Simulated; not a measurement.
# RuF3, PBE +U: a self-consistent calculation at fixed positions

Program: an electronic-structure code (development build), plane waves with its own PAW datasets. The cell is a known structure type with other elements put in, at an estimated volume. It was generated, and needn't be a real material.

## Input

Lengths are in Å, energies in eV and positions fractional. Keys for the starting density, mixing and convergence are left out.

```yaml
crystal:
  lattice:
    - [4.02606289, 0.0, 0.0]
    - [0.0, 4.02606289, 0.0]
    - [0.0, 0.0, 4.02606289]
  atoms:
    - { symbol: Ru, position: [0.0, 0.0, 0.0], spin: 5.0 }
    - { symbol: F, position: [0.5, 0.0, 0.0] }
    - { symbol: F, position: [0.0, 0.5, 0.0] }
    - { symbol: F, position: [0.0, 0.0, 0.5] }
kpoints:
  mp_grid: { grid: [5, 5, 5], shift: [0.5, 0.5, 0.5] }
magnetization:
  spin_polarized: true
scf:
  occupations: { method: fermi_dirac }
hamiltonian:
  pseudopotentials: { kind: paw }
  xc: pbe
  hubbard:
    projectors: all-electron-ortho-atomic
    sites: [{ species: Ru, l: d, u_eff: 1.36 }]
basis:
  ecutwfc: 420
```

## Result

- Free energy: -8300.3731 eV per cell, -2075.0933 eV per atom (its zero depends on the PAW datasets)
- Energy extrapolated to zero smearing: -8300.3312 eV per cell
- Valence electrons: 37
- k-points at the start of the run: 10
- Spin: collinear
- Total spin moment of the cell: about 1.0 μB

Electrons near each atom are the smooth valence density's integral over a sphere (radii in Å: Ru 1.40, F 0.96). The spheres may overlap, only waves up to 11 Å⁻¹ are summed, and the values aren't ionic charges. The spin moments are the program's own, from other spheres that don't overlap.

| Atom | Electrons | Spin moment, μB |
|---|---|---|
| Ru 1 | 15.17 | 0.59 |
| F 2 | 6.71 | 0.07 |
| F 3 | 6.71 | 0.07 |
| F 4 | 6.71 | 0.07 |

Eigenvalues of the Hubbard occupation matrices (spin up; spin down):

- Ru 1 4d: 0.26 0.26 0.99 0.99 0.99; 0.25 0.25 0.75 0.75 0.75

Long-wave Fourier components of the smooth valence density, as its integral over the cell times exp(-iG·r), in electrons:

| h k l | d, Å | Re | Im |
|---|---|---|---|
| 0 0 1 | 4.026 | 17.6 | 0.00 |
| 0 1 0 | 4.026 | 17.6 | 0.00 |
| 1 0 0 | 4.026 | 17.6 | 0.00 |
| 0 1 1 | 2.847 | 3.72 | 0.00 |
| 0 1 -1 | 2.847 | 3.72 | 0.00 |
| 1 0 1 | 2.847 | 3.72 | 0.00 |
| 1 0 -1 | 2.847 | 3.72 | 0.00 |
| 1 1 0 | 2.847 | 3.72 | 0.00 |
| 1 -1 0 | 2.847 | 3.72 | 0.00 |
| 1 1 1 | 2.324 | -6.44 | 0.00 |
| 1 1 -1 | 2.324 | -6.44 | 0.00 |
| 1 -1 1 | 2.324 | -6.44 | 0.00 |
| 1 -1 -1 | 2.324 | -6.44 | 0.00 |
| 0 0 2 | 2.013 | 17.8 | 0.00 |

This state isn't known to be the ground state.
